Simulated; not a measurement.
# N8C4Pb4, PBE: a self-consistent calculation at fixed positions

Program: an electronic-structure code (development build), plane waves with its own PAW datasets. The cell matches entry 2310547 of the Crystallography Open Database, at 0.990 times its volume per atom.

## Input

Lengths are in Å, energies in eV and positions fractional. Keys for the starting density, mixing and convergence are left out.

```yaml
crystal:
  lattice:
    - [5.533632, 0.0, 0.0]
    - [0.0, 11.69108, 0.0]
    - [0.0, 0.0, 3.853512]
  atoms:
    - { symbol: "N", position: [0.43, 0.144, 0.475] }
    - { symbol: "N", position: [0.57, 0.856, 0.975] }
    - { symbol: "N", position: [0.07, 0.644, 0.975] }
    - { symbol: "N", position: [0.93, 0.356, 0.475] }
    - { symbol: C, position: [0.62, 0.102, 0.46] }
    - { symbol: C, position: [0.38, 0.898, 0.96] }
    - { symbol: C, position: [0.88, 0.602, 0.96] }
    - { symbol: C, position: [0.12, 0.398, 0.46] }
    - { symbol: Pb, position: [0.1071, 0.1359, 0.0] }
    - { symbol: Pb, position: [0.8929, 0.8641, 0.5] }
    - { symbol: Pb, position: [0.3929, 0.6359, 0.5] }
    - { symbol: Pb, position: [0.6071, 0.3641, 0.0] }
    - { symbol: "N", position: [0.826, 0.059, 0.45] }
    - { symbol: "N", position: [0.174, 0.941, 0.95] }
    - { symbol: "N", position: [0.674, 0.559, 0.95] }
    - { symbol: "N", position: [0.326, 0.441, 0.45] }
kpoints:
  mp_grid: { grid: [3, 2, 5], shift: [0.0, 0.0, 0.0] }
magnetization:
  spin_polarized: false
scf:
  occupations: { method: fermi_dirac }
  lower_state_search: "off"
hamiltonian:
  pseudopotentials: { kind: paw }
  xc: pbe
total_charge: -1
basis:
  ecutwfc: 420
```

## Result

- Free energy: -51689.5470 eV per cell, -3230.5967 eV per atom (its zero depends on the PAW datasets)
- Energy extrapolated to zero smearing: -51689.5098 eV per cell
- Valence electrons: 113
- k-points at the start of the run: 12
- Spin: not polarised

Electrons near each atom are the smooth valence density's integral over a sphere (radii in Å: N 1.02, C 1.06, Pb 1.40). The spheres may overlap, only waves up to 11 Å⁻¹ are summed, and the values aren't ionic charges.

| Atom | Electrons |
|---|---|
| N 1 | 5.43 |
| N 2 | 5.43 |
| N 3 | 5.43 |
| N 4 | 5.43 |
| C 5 | 5.46 |
| C 6 | 5.46 |
| C 7 | 5.46 |
| C 8 | 5.46 |
| Pb 9 | 11.94 |
| Pb 10 | 11.94 |
| Pb 11 | 11.94 |
| Pb 12 | 11.94 |
| N 13 | 5.33 |
| N 14 | 5.33 |
| N 15 | 5.33 |
| N 16 | 5.33 |

Long-wave Fourier components of the smooth valence density, as its integral over the cell times exp(-iG·r), in electrons:

| h k l | d, Å | Re | Im |
|---|---|---|---|
| 0 2 0 | 5.846 | 6.58 | 0.00 |
| 1 1 0 | 5.002 | 12.5 | 0.00 |
| 1 -1 0 | 5.002 | 12.5 | 0.00 |
| 1 2 0 | 4.019 | -13.1 | 0.00 |
| 1 -2 0 | 4.019 | 13.1 | 0.00 |
| 0 1 1 | 3.660 | -5.16 | -3.17 |
| 0 1 -1 | 3.660 | 5.16 | -3.17 |
| 1 3 0 | 3.186 | -3.55 | 0.00 |
| 1 -3 0 | 3.186 | -3.55 | 0.00 |
| 1 1 1 | 3.053 | 4.26 | -24.5 |
| 1 1 -1 | 3.053 | -4.26 | -24.5 |
| 1 -1 1 | 3.053 | 4.26 | -24.5 |
| 1 -1 -1 | 3.053 | -4.26 | -24.5 |
| 0 4 0 | 2.923 | -45.6 | 0.00 |

This state isn't known to be the ground state.
